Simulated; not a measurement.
# BrBi2SrO4, LDA: a self-consistent calculation at fixed positions

Program: an electronic-structure code (development build), plane waves with its own PAW datasets. The cell is a known structure type with other elements put in, then strained and with its atoms displaced. It was generated, and needn't be a real material.

## Input

Lengths are in Å, energies in eV and positions fractional. Keys for the starting density, mixing and convergence are left out.

```yaml
crystal:
  lattice:
    - [3.972197, 0.000312, -0.003853]
    - [0.000312, 3.93943, -0.001103]
    - [-0.009066, -0.002596, 9.37515]
  atoms:
    - { symbol: Br, position: [0.991188, 0.01186, 0.489022] }
    - { symbol: Bi, position: [0.490829, 0.438988, 0.717607] }
    - { symbol: Bi, position: [0.490727, 0.518024, 0.279892] }
    - { symbol: Sr, position: [0.012461, 0.010112, 0.003427] }
    - { symbol: O, position: [0.473761, 0.037776, 0.846184] }
    - { symbol: O, position: [0.011315, 0.512072, 0.836805] }
    - { symbol: O, position: [0.465348, 0.97543, 0.150754] }
    - { symbol: O, position: [0.011882, 0.478638, 0.154636] }
kpoints:
  mp_grid: { grid: [5, 5, 2], shift: [0.5, 0.5, 0.0] }
magnetization:
  spin_polarized: false
scf:
  occupations: { method: fermi_dirac }
  lower_state_search: "off"
hamiltonian:
  pseudopotentials: { kind: paw }
  xc: lda
basis:
  ecutwfc: 420
```

## Result

- Free energy: -32532.1194 eV per cell, -4066.5149 eV per atom (its zero depends on the PAW datasets)
- Energy extrapolated to zero smearing: -32532.0157 eV per cell
- Valence electrons: 71
- k-points at the start of the run: 26
- Spin: not polarised

Electrons near each atom are the smooth valence density's integral over a sphere (radii in Å: Br 1.40, Bi 1.40, Sr 1.40, O 0.95). The spheres may overlap, only waves up to 11 Å⁻¹ are summed, and the values aren't ionic charges.

| Atom | Electrons |
|---|---|
| Br 1 | 6.02 |
| Bi 2 | 12.82 |
| Bi 3 | 12.67 |
| Sr 4 | 8.30 |
| O 5 | 5.62 |
| O 6 | 5.54 |
| O 7 | 5.58 |
| O 8 | 5.56 |

Long-wave Fourier components of the smooth valence density, as its integral over the cell times exp(-iG·r), in electrons:

| h k l | d, Å | Re | Im |
|---|---|---|---|
| 0 0 1 | 9.375 | 10.4 | -0.44 |
| 0 0 2 | 4.688 | -16.6 | -0.27 |
| 1 0 0 | 3.972 | -9.11 | -4.08 |
| 0 1 0 | 3.939 | -8.65 | -3.97 |
| 1 0 -1 | 3.660 | 5.62 | -1.63 |
| 1 0 1 | 3.655 | 5.20 | -2.26 |
| 0 1 -1 | 3.632 | 0.75 | -0.02 |
| 0 1 1 | 3.631 | 10.9 | 0.08 |
| 0 0 3 | 3.125 | -6.89 | -1.71 |
| 1 0 -2 | 3.033 | 21.8 | 1.23 |
| 1 0 2 | 3.028 | 21.1 | 1.71 |
| 0 1 -2 | 3.017 | 22.9 | 1.26 |
| 0 1 2 | 3.015 | 21.6 | 1.85 |
| 1 1 0 | 2.797 | 3.85 | 1.15 |

This state isn't known to be the ground state.
